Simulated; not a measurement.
# CsFeO2, r2SCAN: a self-consistent calculation at fixed positions

Program: an electronic-structure code (development build), plane waves with its own PAW datasets. The cell is a known structure type with other elements put in, at an estimated volume. It was generated, and needn't be a real material.

## Input

Lengths are in Å, energies in eV and positions fractional. Keys for the starting density, mixing and convergence are left out.

```yaml
crystal:
  lattice:
    - [4.401564, 0.0, 0.0]
    - [0.0, 4.401564, 0.0]
    - [0.0, 0.0, 3.794678]
  atoms:
    - { symbol: Cs, position: [0.5, 0.5, 0.5] }
    - { symbol: Fe, position: [0.0, 0.0, 0.0] }
    - { symbol: O, position: [0.5, 0.0, 0.0] }
    - { symbol: O, position: [0.0, 0.5, 0.0] }
kpoints:
  mp_grid: { grid: [4, 4, 5], shift: [0.5, 0.5, 0.5] }
magnetization:
  spin_polarized: false
scf:
  occupations: { method: fermi_dirac, width: 0.0578 }
  lower_state_search: "off"
hamiltonian:
  pseudopotentials: { kind: paw }
  xc: r2scan
basis:
  ecutwfc: 500
```

## Result

- Free energy: -11303.9658 eV per cell, -2825.9914 eV per atom (its zero depends on the PAW datasets)
- Energy extrapolated to zero smearing: -11303.9267 eV per cell
- Valence electrons: 37
- k-points at the start of the run: 9
- Spin: not polarised

Electrons near each atom are the smooth valence density's integral over a sphere (radii in Å: Cs 1.40, Fe 1.40, O 0.95). The spheres may overlap, only waves up to 11 Å⁻¹ are summed, and the values aren't ionic charges.

| Atom | Electrons |
|---|---|
| Cs 1 | 6.77 |
| Fe 2 | 14.98 |
| O 3 | 5.47 |
| O 4 | 5.47 |

Long-wave Fourier components of the smooth valence density, as the integral over the cell of the density times exp(-iG·r), in electrons:

| h k l | d, Å | Re | Im |
|---|---|---|---|
| 0 1 0 | 4.402 | 7.94 | 0.00 |
| 1 0 0 | 4.402 | 7.94 | 0.00 |
| 0 0 1 | 3.795 | 18.3 | 0.00 |
| 1 1 0 | 3.112 | 5.58 | 0.00 |
| 1 -1 0 | 3.112 | 5.58 | 0.00 |
| 0 1 1 | 2.874 | 13.7 | 0.00 |
| 0 1 -1 | 2.874 | 13.7 | 0.00 |
| 1 0 1 | 2.874 | 13.7 | 0.00 |
| 1 0 -1 | 2.874 | 13.7 | 0.00 |
| 1 1 1 | 2.406 | 0.82 | 0.00 |
| 1 1 -1 | 2.406 | 0.82 | 0.00 |
| 1 -1 1 | 2.406 | 0.82 | 0.00 |
| 1 -1 -1 | 2.406 | 0.82 | 0.00 |
| 0 2 0 | 2.201 | 17.0 | 0.00 |

This state isn't known to be the ground state. Spin polarisation was switched off, and a magnetic state may lie much lower.
